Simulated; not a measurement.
# SnF2N2H4, r2SCAN0: a self-consistent calculation at fixed positions

Program: an electronic-structure code (development build), plane waves with its own PAW datasets. The cell is strained, with displaced atoms. It was generated, and needn't be a real material.

## Input

Lengths are in Å, energies in eV and positions fractional. Keys for the starting density, mixing and convergence are left out.

```yaml
crystal:
  lattice:
    - [-0.01472, 3.270228, -0.014052]
    - [5.387767, -1.659339, 0.060006]
    - [1.325722, 0.014804, -4.80982]
  atoms:
    - { symbol: Sn, position: [0.040826, 0.997512, 0.99936] }
    - { symbol: F, position: [0.910958, 0.760933, 0.754112] }
    - { symbol: F, position: [0.137029, 0.227779, 0.248925] }
    - { symbol: "N", position: [0.609306, 0.198649, 0.774707] }
    - { symbol: "N", position: [0.409023, 0.790795, 0.245961] }
    - { symbol: H, position: [0.605979, 0.235112, 0.55969] }
    - { symbol: H, position: [0.396682, 0.76931, 0.428071] }
    - { symbol: H, position: [0.689039, 0.402134, 0.804907] }
    - { symbol: H, position: [0.330351, 0.591154, 0.233543] }
kpoints:
  mp_grid: { grid: [4, 2, 3], shift: [0, 0, 0] }
magnetization:
  spin_polarized: false
scf:
  occupations: { method: fermi_dirac }
hamiltonian:
  pseudopotentials: { kind: paw }
  xc: r2scan0
basis:
  ecutwfc: 500
```

## Result

The hybrid ran on the mesh above. Its free energy and density were then corrected to a 6×4×4 mesh, by adding the change that an r2SCAN run showed between the two meshes.

- Free energy: -8492.7740 eV per cell, -943.6416 eV per atom (its zero depends on the PAW datasets)
- Valence electrons: 42
- k-points at the start of the run: 14
- Spin: not polarised

Electrons near each atom are the smooth valence density's integral over a sphere (radii in Å: Sn 1.40, F 0.96, N 1.02, H 0.66). The spheres may overlap, only waves up to 11 Å⁻¹ are summed, and the values aren't ionic charges.

| Atom | Electrons |
|---|---|
| Sn 1 | 12.72 |
| F 2 | 6.78 |
| F 3 | 6.79 |
| N 4 | 5.30 |
| N 5 | 5.45 |
| H 6 | 0.90 |
| H 7 | 1.24 |
| H 8 | 0.74 |
| H 9 | 0.82 |

Long-wave Fourier components of the smooth valence density, as its integral over the cell times exp(-iG·r), in electrons:

| h k l | d, Å | Re | Im |
|---|---|---|---|
| 0 1 0 | 5.201 | 13.9 | 0.32 |
| 0 0 1 | 4.822 | 10.7 | -0.14 |
| 0 1 1 | 4.098 | 6.68 | -0.45 |
| 0 1 -1 | 3.156 | 11.5 | -0.16 |
| 1 -1 0 | 3.129 | 9.40 | -3.18 |
| 1 0 0 | 3.110 | 9.30 | -3.05 |
| 1 0 1 | 2.721 | -4.12 | -0.06 |
| 1 -1 -1 | 2.712 | -4.84 | -0.76 |
| 0 2 0 | 2.600 | -8.61 | -0.78 |
| 0 2 1 | 2.582 | 7.95 | 0.22 |
| 1 -1 1 | 2.546 | 18.4 | -3.83 |
| 1 0 -1 | 2.518 | 17.8 | -2.70 |
| 0 1 2 | 2.439 | 5.03 | -0.04 |
| 0 0 2 | 2.411 | -8.70 | 1.19 |

This state isn't known to be the ground state.
